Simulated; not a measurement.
# Au8In4Rb2, a composed functional: a self-consistent calculation at fixed positions

Program: an electronic-structure code (development build), plane waves with its own PAW datasets. The cell matches entry 4110909 of the Crystallography Open Database, at 1.011 times its volume per atom.

## Input

Lengths are in Å, energies in eV and positions fractional. Keys for the starting density, mixing and convergence are left out.

```yaml
crystal:
  lattice:
    - [-4.43313183, 4.43313183, 4.15148553]
    - [4.43313183, -4.43313183, 4.15148553]
    - [4.43313183, 4.43313183, -4.15148553]
  atoms:
    - { symbol: Au, position: [0.98644, 0.48644, 0.80394] }
    - { symbol: Au, position: [0.48644, 0.6825, 0.5] }
    - { symbol: Au, position: [0.6825, 0.1825, 0.19606] }
    - { symbol: Au, position: [0.1825, 0.98644, 0.5] }
    - { symbol: Au, position: [0.51356, 0.3175, 0.5] }
    - { symbol: Au, position: [0.01356, 0.51356, 0.19606] }
    - { symbol: Au, position: [0.8175, 0.01356, 0.5] }
    - { symbol: Au, position: [0.3175, 0.8175, 0.80394] }
    - { symbol: In, position: [0.641, 0.141, 0.782] }
    - { symbol: In, position: [0.141, 0.359, 0.5] }
    - { symbol: In, position: [0.359, 0.859, 0.218] }
    - { symbol: In, position: [0.859, 0.641, 0.5] }
    - { symbol: Rb, position: [0.25, 0.25, 0.0] }
    - { symbol: Rb, position: [0.75, 0.75, 0.0] }
kpoints:
  mp_grid: { grid: [3, 3, 3], shift: [0.5, 0.5, 0.5] }
magnetization:
  spin_polarized: false
scf:
  occupations: { method: fermi_dirac, width: 0.0501 }
  lower_state_search: "off"
hamiltonian:
  pseudopotentials: { kind: paw }
  xc:
    exchange: { pbe: { weight: 1.0, kappa: 0.863, mu: 0.1369 } }
    correlation: pbesol
basis:
  ecutwfc: 420
```

## Result

- Free energy: -132850.2894 eV per cell, -9489.3064 eV per atom (its zero depends on the PAW datasets)
- Energy extrapolated to zero smearing: -132850.2557 eV per cell
- Valence electrons: 222
- k-points at the start of the run: 6
- Spin: not polarised

Electrons near each atom are the smooth valence density's integral over a sphere (radii in Å: Au 1.40, In 1.40, Rb 1.40). The spheres may overlap, only waves up to 11 Å⁻¹ are summed, and the values aren't ionic charges.

| Atom | Electrons |
|---|---|
| Au 1 | 17.87 |
| Au 2 | 17.87 |
| Au 3 | 17.87 |
| Au 4 | 17.87 |
| Au 5 | 17.87 |
| Au 6 | 17.87 |
| Au 7 | 17.87 |
| Au 8 | 17.87 |
| In 9 | 11.48 |
| In 10 | 11.48 |
| In 11 | 11.48 |
| In 12 | 11.48 |
| Rb 13 | 7.49 |
| Rb 14 | 7.49 |

Long-wave Fourier components of the smooth valence density, as its integral over the cell times exp(-iG·r), in electrons:

| h k l | d, Å | Re | Im |
|---|---|---|---|
| 0 0 1 | 6.269 | -48.6 | 0.00 |
| 1 -1 0 | 6.269 | -48.6 | 0.00 |
| 1 -1 1 | 4.433 | -36.0 | 0.00 |
| 1 -1 -1 | 4.433 | -36.0 | 0.00 |
| 1 1 -1 | 4.152 | -30.8 | 0.00 |
| 0 1 1 | 3.578 | -15.6 | 0.00 |
| 0 1 -2 | 3.578 | 15.6 | 0.00 |
| 1 0 1 | 3.578 | 15.6 | 0.00 |
| 1 0 -2 | 3.578 | -15.6 | 0.00 |
| 1 -2 0 | 3.578 | 15.6 | 0.00 |
| 1 -2 1 | 3.578 | -15.6 | 0.00 |
| 2 -1 0 | 3.578 | -15.6 | 0.00 |
| 2 -1 -1 | 3.578 | 15.6 | 0.00 |
| 0 2 -1 | 3.461 | -6.37 | 0.00 |

This state isn't known to be the ground state.
